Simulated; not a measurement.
# NaBr6Cs2, RPBE: a self-consistent calculation at fixed positions

Program: an electronic-structure code (development build), plane waves with its own PAW datasets. The cell is a known structure type with other elements put in, at an estimated volume. It was generated, and needn't be a real material.

## Input

Lengths are in Å, energies in eV and positions fractional. Keys for the starting density, mixing and convergence are left out.

```yaml
crystal:
  lattice:
    - [0.0, 5.360157, 5.360157]
    - [5.360157, 0.0, 5.360157]
    - [5.360157, 5.360157, 0.0]
  atoms:
    - { symbol: Na, position: [0.0, 0.0, 0.0] }
    - { symbol: Br, position: [0.76322, 0.23678, 0.23678] }
    - { symbol: Br, position: [0.23678, 0.76322, 0.23678] }
    - { symbol: Br, position: [0.23678, 0.76322, 0.76322] }
    - { symbol: Br, position: [0.76322, 0.23678, 0.76322] }
    - { symbol: Br, position: [0.23678, 0.23678, 0.76322] }
    - { symbol: Br, position: [0.76322, 0.76322, 0.23678] }
    - { symbol: Cs, position: [0.25, 0.25, 0.25] }
    - { symbol: Cs, position: [0.75, 0.75, 0.75] }
kpoints:
  mp_grid: { grid: [3, 3, 3], shift: [0.0, 0.0, 0.0] }
magnetization:
  spin_polarized: false
scf:
  occupations: { method: fermi_dirac, width: 0.116 }
  lower_state_search: "off"
hamiltonian:
  pseudopotentials: { kind: paw }
  xc: rpbe
basis:
  ecutwfc: 420
```

## Result

- Free energy: -29593.6031 eV per cell, -3288.1781 eV per atom (its zero depends on the PAW datasets)
- Energy extrapolated to zero smearing: -29593.2885 eV per cell
- Valence electrons: 69
- k-points at the start of the run: 4
- Spin: not polarised

Electrons near each atom are the smooth valence density's integral over a sphere (radii in Å: Na 1.40, Br 1.40, Cs 1.40). The spheres may overlap, only waves up to 11 Å⁻¹ are summed, and the values aren't ionic charges.

| Atom | Electrons |
|---|---|
| Na 1 | 8.81 |
| Br 2 | 5.97 |
| Br 3 | 5.97 |
| Br 4 | 5.97 |
| Br 5 | 5.97 |
| Br 6 | 5.97 |
| Br 7 | 5.97 |
| Cs 8 | 6.70 |
| Cs 9 | 6.70 |

Long-wave Fourier components of the smooth valence density, as its integral over the cell times exp(-iG·r), in electrons:

| h k l | d, Å | Re | Im |
|---|---|---|---|
| 0 0 1 | 6.189 | 11.0 | 0.00 |
| 0 1 0 | 6.189 | 11.0 | 0.00 |
| 1 0 0 | 6.189 | 11.0 | 0.00 |
| 1 1 1 | 6.189 | 11.0 | 0.00 |
| 0 1 1 | 5.360 | 6.65 | 0.00 |
| 1 0 1 | 5.360 | 6.65 | 0.00 |
| 1 1 0 | 5.360 | 6.65 | 0.00 |
| 0 1 -1 | 3.790 | 8.16 | 0.00 |
| 1 0 -1 | 3.790 | 8.16 | 0.00 |
| 1 1 2 | 3.790 | 8.16 | 0.00 |
| 1 2 1 | 3.790 | 8.16 | 0.00 |
| 1 -1 0 | 3.790 | 8.16 | 0.00 |
| 2 1 1 | 3.790 | 8.16 | 0.00 |
| 1 1 -1 | 3.232 | 6.30 | 0.00 |

This state isn't known to be the ground state.
